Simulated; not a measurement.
# Se2Lu2, HSE06: a self-consistent calculation at fixed positions

Program: an electronic-structure code (development build), plane waves with its own PAW datasets. The cell is strained, with displaced atoms. It was generated, and needn't be a real material.

## Input

Lengths are in Å, energies in eV and positions fractional. Keys for the starting density, mixing and convergence are left out.

```yaml
crystal:
  lattice:
    - [-2.76321, 5.473658, 2.757268]
    - [2.768951, 0.019028, 2.724953]
    - [2.747918, 2.709153, 0.040061]
  atoms:
    - { symbol: Se, position: [0.257732, 0.754198, 0.515121] }
    - { symbol: Se, position: [0.764215, 0.235616, 0.519724] }
    - { symbol: Lu, position: [0.008659, 0.984071, 0.007296] }
    - { symbol: Lu, position: [0.500273, 0.490767, 0.992622] }
kpoints:
  mp_grid: { grid: [2, 3, 4], shift: [0, 0, 0] }
magnetization:
  spin_polarized: false
scf:
  occupations: { method: fermi_dirac }
hamiltonian:
  pseudopotentials: { kind: paw }
  xc: hse06
basis:
  ecutwfc: 420
```

## Result

The hybrid ran on the mesh above. Its free energy and density were then corrected to a 3×6×6 mesh, by adding the change that a PBE run showed between the two meshes.

- Free energy: -40411.8360 eV per cell, -10102.9590 eV per atom (its zero depends on the PAW datasets)
- Valence electrons: 82
- k-points at the start of the run: 14
- Spin: not polarised

Electrons near each atom are the smooth valence density's integral over a sphere (radii in Å: Se 1.40, Lu 1.40). The spheres may overlap, only waves up to 11 Å⁻¹ are summed, and the values aren't ionic charges.

| Atom | Electrons |
|---|---|
| Se 1 | 15.47 |
| Se 2 | 15.42 |
| Lu 3 | 23.08 |
| Lu 4 | 23.06 |

Long-wave Fourier components of the smooth valence density, as its integral over the cell times exp(-iG·r), in electrons:

| h k l | d, Å | Re | Im |
|---|---|---|---|
| 1 0 0 | 6.342 | 0.56 | -1.24 |
| 0 1 1 | 3.324 | -0.94 | -0.83 |
| 0 1 0 | 3.268 | 1.30 | 0.79 |
| 1 0 1 | 3.255 | -0.86 | -2.49 |
| 1 1 1 | 3.175 | 13.0 | 5.16 |
| 2 0 0 | 3.171 | 13.0 | 1.14 |
| 1 -1 0 | 3.145 | 12.7 | -1.51 |
| 0 0 1 | 3.113 | 12.8 | 2.47 |
| 1 -1 -1 | 2.757 | 53.1 | -3.34 |
| 2 0 1 | 2.718 | 51.8 | -6.75 |
| 1 1 0 | 2.712 | 52.4 | 0.90 |
| 2 1 1 | 2.519 | 0.12 | -2.40 |
| 2 -1 0 | 2.514 | -2.19 | -1.92 |
| 1 0 -1 | 2.487 | -0.09 | 0.60 |

This state isn't known to be the ground state.
